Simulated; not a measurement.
# La3Ni2N3B2, r2SCAN: a self-consistent calculation at fixed positions

Program: an electronic-structure code (development build), plane waves with its own PAW datasets. The cell is strained, with displaced atoms. It was generated, and needn't be a real material.

## Input

Lengths are in Å, energies in eV and positions fractional. Keys for the starting density, mixing and convergence are left out.

```yaml
crystal:
  lattice:
    - [-0.0103, 3.741162, -0.008947]
    - [3.672518, -0.0103, 0.014418]
    - [1.791363, 1.890096, -10.297772]
  atoms:
    - { symbol: La, position: [0.365687, 0.372495, 0.25693] }
    - { symbol: La, position: [0.638957, 0.625708, 0.751209] }
    - { symbol: Ni, position: [0.220406, 0.76305, 0.5112] }
    - { symbol: Ni, position: [0.761139, 0.216182, 0.512012] }
    - { symbol: "N", position: [0.120028, 0.121182, 0.754916] }
    - { symbol: "N", position: [0.894608, 0.889047, 0.24334] }
    - { symbol: La, position: [0.017541, 0.98615, 0.013979] }
    - { symbol: "N", position: [0.500378, 0.494002, 0.007595] }
    - { symbol: B, position: [0.229369, 0.180603, 0.626494] }
    - { symbol: B, position: [0.810334, 0.827824, 0.384078] }
kpoints:
  mp_grid: { grid: [5, 5, 2], shift: [0.5, 0.5, 0.5] }
magnetization:
  spin_polarized: false
scf:
  occupations: { method: fermi_dirac }
  lower_state_search: "off"
hamiltonian:
  pseudopotentials: { kind: paw }
  xc: r2scan
basis:
  ecutwfc: 500
```

## Result

- Free energy: -31962.8866 eV per cell, -3196.2887 eV per atom (its zero depends on the PAW datasets)
- Energy extrapolated to zero smearing: -31962.8173 eV per cell
- Valence electrons: 90
- k-points at the start of the run: 25
- Spin: not polarised

Electrons near each atom are the smooth valence density's integral over a sphere (radii in Å: La 1.40, Ni 1.38, N 1.02, B 1.15). The spheres may overlap, only waves up to 11 Å⁻¹ are summed, and the values aren't ionic charges.

| Atom | Electrons |
|---|---|
| La 1 | 8.34 |
| La 2 | 8.33 |
| Ni 3 | 17.90 |
| Ni 4 | 17.93 |
| N 5 | 5.20 |
| N 6 | 5.13 |
| La 7 | 8.36 |
| N 8 | 4.78 |
| B 9 | 3.80 |
| B 10 | 3.32 |

Long-wave Fourier components of the smooth valence density, as its integral over the cell times exp(-iG·r), in electrons:

| h k l | d, Å | Re | Im |
|---|---|---|---|
| 0 0 1 | 10.300 | -24.2 | 1.59 |
| 0 0 2 | 5.150 | 20.5 | -5.85 |
| 1 0 1 | 3.684 | -3.60 | -0.97 |
| 1 0 0 | 3.678 | 4.95 | -0.68 |
| 0 1 0 | 3.620 | 5.62 | 0.30 |
| 0 1 1 | 3.611 | -3.96 | 0.02 |
| 0 0 3 | 3.433 | -17.8 | 4.15 |
| 1 0 2 | 3.292 | 2.65 | -0.93 |
| 1 0 -1 | 3.279 | -2.70 | -0.17 |
| 0 1 -1 | 3.249 | -4.33 | 0.26 |
| 0 1 2 | 3.228 | 3.68 | -0.45 |
| 1 0 3 | 2.776 | -1.28 | -1.09 |
| 1 0 -2 | 2.763 | 4.63 | 0.89 |
| 0 1 -2 | 2.752 | 5.51 | 1.90 |

This state isn't known to be the ground state.
